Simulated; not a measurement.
# F4Se6, a composed functional: a self-consistent calculation at fixed positions

Program: an electronic-structure code (development build), plane waves with its own PAW datasets. The cell is a known structure type with other elements put in, at an estimated volume. It was generated, and needn't be a real material.

## Input

Lengths are in Å, energies in eV and positions fractional. Keys for the starting density, mixing and convergence are left out.

```yaml
crystal:
  lattice:
    - [0.0, 3.491836, 0.0]
    - [6.258156, -1.745918, 0.0]
    - [0.75961, 0.0, -8.682379]
  atoms:
    - { symbol: F, position: [0.205, 0.41, 0.855] }
    - { symbol: F, position: [0.795, 0.59, 0.145] }
    - { symbol: F, position: [0.615, 0.23, 0.555] }
    - { symbol: F, position: [0.385, 0.77, 0.445] }
    - { symbol: Se, position: [0.032, 0.064, 0.718] }
    - { symbol: Se, position: [0.968, 0.936, 0.282] }
    - { symbol: Se, position: [0.78, 0.56, 0.663] }
    - { symbol: Se, position: [0.22, 0.44, 0.337] }
    - { symbol: Se, position: [0.375, 0.75, 0.966] }
    - { symbol: Se, position: [0.625, 0.25, 0.034] }
kpoints:
  mp_grid: { grid: [4, 2, 1], shift: [0, 0, 0] }
magnetization:
  spin_polarized: false
scf:
  occupations: { method: fermi_dirac }
hamiltonian:
  pseudopotentials: { kind: paw }
  xc:
    exchange: pbe
    correlation: pbe
    exx: { coeff: 0.483, omega: 0.326 }
basis:
  ecutwfc: 420
```

## Result

The hybrid ran on the mesh above. Its free energy and density were then corrected to a 5×3×2 mesh, by adding the change that a PBE run showed between the two meshes.

- Free energy: -36040.8153 eV per cell, -3604.0815 eV per atom (its zero depends on the PAW datasets)
- Valence electrons: 124
- k-points at the start of the run: 6
- Spin: not polarised

Electrons near each atom are the smooth valence density's integral over a sphere (radii in Å: F 0.96, Se 1.40). The spheres may overlap, only waves up to 11 Å⁻¹ are summed, and the values aren't ionic charges.

| Atom | Electrons |
|---|---|
| F 1 | 6.68 |
| F 2 | 6.68 |
| F 3 | 6.65 |
| F 4 | 6.65 |
| Se 5 | 14.32 |
| Se 6 | 14.32 |
| Se 7 | 14.31 |
| Se 8 | 14.31 |
| Se 9 | 14.35 |
| Se 10 | 14.35 |

Long-wave Fourier components of the smooth valence density, as its integral over the cell times exp(-iG·r), in electrons:

| h k l | d, Å | Re | Im |
|---|---|---|---|
| 0 0 1 | 8.682 | 3.25 | 0.00 |
| 0 1 0 | 6.234 | -9.69 | 0.00 |
| 0 1 1 | 5.287 | 5.81 | 0.00 |
| 0 1 -1 | 4.867 | -5.76 | 0.00 |
| 0 0 2 | 4.341 | -5.50 | 0.00 |
| 0 1 2 | 3.718 | -13.2 | 0.00 |
| 0 1 -2 | 3.425 | 0.62 | 0.00 |
| 1 0 0 | 3.362 | 5.10 | 0.00 |
| 1 -1 0 | 3.362 | 5.09 | 0.00 |
| 1 0 1 | 3.161 | -16.6 | 0.00 |
| 1 -1 -1 | 3.161 | -16.6 | 0.00 |
| 0 2 0 | 3.117 | 3.30 | 0.00 |
| 1 0 -1 | 3.111 | -6.93 | 0.00 |
| 1 -1 1 | 3.111 | -6.88 | 0.00 |

This state isn't known to be the ground state.
